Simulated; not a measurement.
# ScYAl2O2C2, a composed functional: a self-consistent calculation at fixed positions

Program: an electronic-structure code (development build), plane waves with its own PAW datasets. The cell is a crystal's, with a point defect. It was generated, and needn't be a real material.

## Input

Lengths are in Å, energies in eV and positions fractional. Keys for the starting density, mixing and convergence are left out.

```yaml
crystal:
  lattice:
    - [1.66898, 2.90602, 0.007229]
    - [-1.582389, 2.856027, -0.012058]
    - [0.030529, -1.929269, 9.849226]
  atoms:
    - { symbol: Sc, position: [0.021694, 0.991443, 0.998278] }
    - { symbol: "Y", position: [0.50839, 0.50954, 0.505219] }
    - { symbol: Al, position: [0.740884, 0.755191, 0.225723] }
    - { symbol: Al, position: [0.274772, 0.265943, 0.778052] }
    - { symbol: O, position: [0.185066, 0.188387, 0.603997] }
    - { symbol: O, position: [0.798256, 0.797914, 0.40176] }
    - { symbol: C, position: [0.594856, 0.624202, 0.850978] }
    - { symbol: C, position: [0.401208, 0.381259, 0.14375] }
kpoints:
  mp_grid: { grid: [6, 6, 2], shift: [0.5, 0.0, 0.0] }
magnetization:
  spin_polarized: false
scf:
  occupations: { method: fermi_dirac }
  lower_state_search: "off"
hamiltonian:
  pseudopotentials: { kind: paw }
  xc:
    exchange: { pbe: { weight: 1.0, kappa: 1.222, mu: 0.1985 } }
    correlation: pbesol
total_charge: 2
basis:
  ecutwfc: 420
```

## Result

- Free energy: -8726.2668 eV per cell, -1090.7834 eV per atom (its zero depends on the PAW datasets)
- Energy extrapolated to zero smearing: -8726.1943 eV per cell
- Valence electrons: 46
- k-points at the start of the run: 36
- Spin: not polarised

Electrons near each atom are the smooth valence density's integral over a sphere (radii in Å: Sc 1.40, Y 1.40, Al 1.40, O 0.95, C 1.06). The spheres may overlap, only waves up to 11 Å⁻¹ are summed, and the values aren't ionic charges.

| Atom | Electrons |
|---|---|
| Sc 1 | 9.65 |
| Y 2 | 9.40 |
| Al 3 | 3.05 |
| Al 4 | 3.25 |
| O 5 | 5.87 |
| O 6 | 5.84 |
| C 7 | 3.73 |
| C 8 | 3.69 |

Long-wave Fourier components of the smooth valence density, as its integral over the cell times exp(-iG·r), in electrons:

| h k l | d, Å | Re | Im |
|---|---|---|---|
| 0 0 1 | 9.847 | -3.79 | 0.68 |
| 0 0 2 | 4.923 | 15.1 | -0.42 |
| 0 0 3 | 3.282 | -1.58 | 0.39 |
| 1 1 -1 | 2.867 | 0.03 | 0.13 |
| 1 0 0 | 2.857 | 0.17 | -0.46 |
| 1 1 0 | 2.826 | 4.41 | -1.62 |
| 1 0 -1 | 2.811 | 2.56 | -1.46 |
| 0 1 0 | 2.779 | 0.78 | 0.78 |
| 0 1 -1 | 2.751 | 3.37 | -0.28 |
| 1 1 -2 | 2.685 | 10.0 | -0.27 |
| 1 0 1 | 2.682 | 9.22 | -1.18 |
| 0 1 1 | 2.604 | 8.86 | -0.02 |
| 1 1 1 | 2.587 | 12.7 | 0.96 |
| 1 0 -2 | 2.571 | 12.0 | -0.23 |

This state isn't known to be the ground state.
